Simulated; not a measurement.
# Ti2N2Br2, PBE with spin-orbit coupling: a self-consistent calculation at fixed positions

Program: an electronic-structure code (development build), plane waves with its own PAW datasets. The cell is strained, with displaced atoms. It was generated, and needn't be a real material.

## Input

Lengths are in Å, energies in eV and positions fractional. Keys for the starting density, mixing and convergence are left out.

```yaml
crystal:
  lattice:
    - [3.825718, 0.004404, -0.115907]
    - [0.003755, 3.369708, -0.02543]
    - [-0.245922, -0.063266, 8.313457]
  atoms:
    - { symbol: Ti, position: [0.995678, 0.486236, 0.099074], spin: 1, spin_axis: [-0.02957, -0.00761, 0.99953] }
    - { symbol: Ti, position: [0.494534, 0.992502, 0.93885], spin: 1, spin_axis: [-0.02957, -0.00761, 0.99953] }
    - { symbol: "N", position: [0.005018, 0.004071, 0.940639] }
    - { symbol: "N", position: [0.508411, 0.483699, 0.063168] }
    - { symbol: Br, position: [0.017819, 0.016215, 0.329373] }
    - { symbol: Br, position: [0.49503, 0.466671, 0.685563] }
kpoints:
  mp_grid: { grid: [5, 5, 2], shift: [0.0, 0.0, 0.5] }
magnetization:
  noncollinear: true
  spin_orbit: true
scf:
  occupations: { method: fermi_dirac, width: 0.1334 }
hamiltonian:
  pseudopotentials: { kind: paw_fr }
  xc: pbe
basis:
  ecutwfc: 420
```

## Result

- Free energy: -11342.0846 eV per cell, -1890.3474 eV per atom (its zero depends on the PAW datasets)
- Energy extrapolated to zero smearing: -11342.0723 eV per cell
- Valence electrons: 48
- k-points at the start of the run: 50
- Spin: spinor wavefunctions, with every site's spin moment under 0.01 μB

Electrons near each atom are the smooth valence density's integral over a sphere (radii in Å: Ti 1.40, N 1.02, Br 1.40). The spheres may overlap, only waves up to 11 Å⁻¹ are summed, and the values aren't ionic charges.

| Atom | Electrons |
|---|---|
| Ti 1 | 11.66 |
| Ti 2 | 11.93 |
| N 3 | 4.98 |
| N 4 | 5.11 |
| Br 5 | 6.13 |
| Br 6 | 6.06 |

Long-wave Fourier components of the smooth valence density, as the integral over the cell of the density times exp(-iG·r), in electrons:

| h k l | d, Å | Re | Im |
|---|---|---|---|
| 0 0 1 | 8.302 | 22.5 | -2.08 |
| 0 0 2 | 4.151 | 9.70 | -1.92 |
| 1 0 0 | 3.821 | -0.03 | -0.52 |
| 1 0 -1 | 3.552 | -1.30 | 11.7 |
| 1 0 1 | 3.394 | -1.03 | -10.7 |
| 0 1 0 | 3.369 | 0.09 | -1.89 |
| 0 1 -1 | 3.139 | 0.94 | -4.50 |
| 0 1 1 | 3.106 | 0.33 | 4.04 |
| 1 0 -2 | 2.899 | -3.08 | 2.98 |
| 0 0 3 | 2.767 | 8.21 | -1.06 |
| 1 0 2 | 2.731 | -1.56 | -2.87 |
| 0 1 -2 | 2.635 | 4.04 | -18.0 |
| 0 1 2 | 2.597 | 1.89 | 18.1 |
| 1 1 0 | 2.529 | -2.72 | -1.21 |

This state isn't known to be the ground state.
